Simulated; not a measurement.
# TeO2Pr2, PBE with spin-orbit coupling: a self-consistent calculation at fixed positions

Program: an electronic-structure code (development build), plane waves with its own PAW datasets. The cell is a known structure type with other elements put in, at an estimated volume. It was generated, and needn't be a real material.

## Input

Lengths are in Å, energies in eV and positions fractional. Keys for the starting density, mixing and convergence are left out.

```yaml
crystal:
  lattice:
    - [0.0, 4.102975, 0.0]
    - [4.102975, 0.0, 0.0]
    - [2.051487, 2.051487, -6.516039]
  atoms:
    - { symbol: Te, position: [0.0, 0.0, 0.0] }
    - { symbol: O, position: [0.25, 0.75, 0.5] }
    - { symbol: O, position: [0.75, 0.25, 0.5] }
    - { symbol: Pr, position: [0.34175, 0.34175, 0.3165], spin: 2, spin_axis: [0.28762, 0.28762, -0.91354] }
    - { symbol: Pr, position: [0.65825, 0.65825, 0.6835], spin: 2, spin_axis: [0.28762, 0.28762, -0.91354] }
kpoints:
  mp_grid: { grid: [5, 5, 3], shift: [0.0, 0.0, 0.0] }
magnetization:
  noncollinear: true
  spin_orbit: true
scf:
  occupations: { method: fermi_dirac }
hamiltonian:
  pseudopotentials: { kind: paw_fr }
  xc: pbe
basis:
  ecutwfc: 420
```

## Result

- Free energy: -22009.2389 eV per cell, -4401.8478 eV per atom (its zero depends on the PAW datasets)
- Energy extrapolated to zero smearing: -22009.0826 eV per cell
- Valence electrons: 54
- k-points at the start of the run: 24
- Spin: spinor wavefunctions
- Total spin moment of the cell: about (0.8, 0.8, -3.5) μB

Electrons near each atom are the smooth valence density's integral over a sphere (radii in Å: Te 1.40, O 0.95, Pr 1.40). The spheres may overlap, only waves up to 11 Å⁻¹ are summed, and the values aren't ionic charges. The spin moments are the program's own, under a smooth weight round each atom that overlaps its neighbours', so an atom can show some of a neighbour's spin and they needn't add up to the total.

| Atom | Electrons | Spin moment (x, y, z), μB |
|---|---|---|
| Te 1 | 14.17 | -0.01, -0.01, 0.03 |
| O 2 | 5.68 | 0.00, 0.00, -0.01 |
| O 3 | 5.68 | 0.00, 0.00, -0.01 |
| Pr 4 | 10.43 | 0.38, 0.38, -1.64 |
| Pr 5 | 10.43 | 0.38, 0.38, -1.64 |

Long-wave Fourier components of the smooth valence density, as its integral over the cell times exp(-iG·r), in electrons:

| h k l | d, Å | Re | Im |
|---|---|---|---|
| 0 0 1 | 6.516 | -5.85 | 0.00 |
| 0 1 0 | 3.914 | 3.24 | 0.00 |
| 1 0 0 | 3.914 | 3.24 | 0.00 |
| 0 1 1 | 3.914 | 3.25 | 0.00 |
| 1 0 1 | 3.914 | 3.25 | 0.00 |
| 0 0 2 | 3.258 | 11.2 | 0.00 |
| 0 1 -1 | 2.983 | 20.4 | 0.00 |
| 1 0 -1 | 2.983 | 20.4 | 0.00 |
| 0 1 2 | 2.983 | 20.4 | 0.00 |
| 1 0 2 | 2.983 | 20.4 | 0.00 |
| 1 -1 0 | 2.901 | 11.0 | 0.00 |
| 1 1 1 | 2.901 | 11.0 | 0.00 |
| 1 1 0 | 2.650 | 12.8 | 0.00 |
| 1 -1 1 | 2.650 | 12.8 | 0.00 |

This state isn't known to be the ground state. An open f shell has many self-consistent states, and a run often ends in a higher one.
